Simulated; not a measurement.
# Ba2NWO6, r2SCAN: a self-consistent calculation at fixed positions

Program: an electronic-structure code (development build), plane waves with its own PAW datasets. The cell is a known structure type with other elements put in, at an estimated volume. It was generated, and needn't be a real material.

## Input

Lengths are in Å, energies in eV and positions fractional. Keys for the starting density, mixing and convergence are left out.

```yaml
crystal:
  lattice:
    - [0.0, 5.492143, 0.0]
    - [5.492143, 0.0, 0.0]
    - [2.746072, 2.746072, -4.26223]
  atoms:
    - { symbol: Ba, position: [0.75, 0.25, 0.5] }
    - { symbol: Ba, position: [0.25, 0.75, 0.5] }
    - { symbol: "N", position: [0.0, 0.0, 0.0] }
    - { symbol: W, position: [0.5, 0.5, 0.0] }
    - { symbol: O, position: [0.238, 0.272, 0.0] }
    - { symbol: O, position: [0.272, 0.762, 0.0] }
    - { symbol: O, position: [0.762, 0.728, 0.0] }
    - { symbol: O, position: [0.728, 0.238, 0.0] }
    - { symbol: O, position: [0.28, 0.28, 0.44] }
    - { symbol: O, position: [0.72, 0.72, 0.56] }
kpoints:
  mp_grid: { grid: [4, 4, 4], shift: [0.0, 0.0, 0.5] }
magnetization:
  spin_polarized: false
scf:
  occupations: { method: fermi_dirac }
  lower_state_search: "off"
hamiltonian:
  pseudopotentials: { kind: paw }
  xc: r2scan
basis:
  ecutwfc: 500
```

## Result

- Free energy: -26123.4407 eV per cell, -2612.3441 eV per atom (its zero depends on the PAW datasets)
- Energy extrapolated to zero smearing: -26123.4022 eV per cell
- Valence electrons: 75
- k-points at the start of the run: 12
- Spin: not polarised

Electrons near each atom are the smooth valence density's integral over a sphere (radii in Å: Ba 1.40, N 1.02, W 1.40, O 0.95). The spheres may overlap, only waves up to 11 Å⁻¹ are summed, and the values aren't ionic charges.

| Atom | Electrons |
|---|---|
| Ba 1 | 7.41 |
| Ba 2 | 7.41 |
| N 3 | 4.07 |
| W 4 | 13.78 |
| O 5 | 5.71 |
| O 6 | 5.71 |
| O 7 | 5.71 |
| O 8 | 5.71 |
| O 9 | 5.77 |
| O 10 | 5.77 |

Long-wave Fourier components of the smooth valence density, as its integral over the cell times exp(-iG·r), in electrons:

| h k l | d, Å | Re | Im |
|---|---|---|---|
| 0 1 0 | 4.617 | -8.75 | 0.00 |
| 0 1 1 | 4.617 | -8.75 | 0.00 |
| 1 0 0 | 4.617 | -8.75 | 0.00 |
| 1 0 1 | 4.617 | -8.75 | 0.00 |
| 0 0 1 | 4.262 | 13.4 | 0.00 |
| 1 1 1 | 3.884 | 12.6 | 0.00 |
| 1 -1 0 | 3.884 | 12.6 | 0.00 |
| 1 1 0 | 2.871 | 7.58 | 0.00 |
| 1 1 2 | 2.871 | 7.58 | 0.00 |
| 1 -1 1 | 2.871 | 7.58 | 0.00 |
| 1 -1 -1 | 2.871 | 7.58 | 0.00 |
| 0 2 1 | 2.746 | 7.10 | 0.00 |
| 2 0 1 | 2.746 | 7.10 | 0.00 |
| 0 1 2 | 2.524 | 0.49 | 0.00 |

This state isn't known to be the ground state.
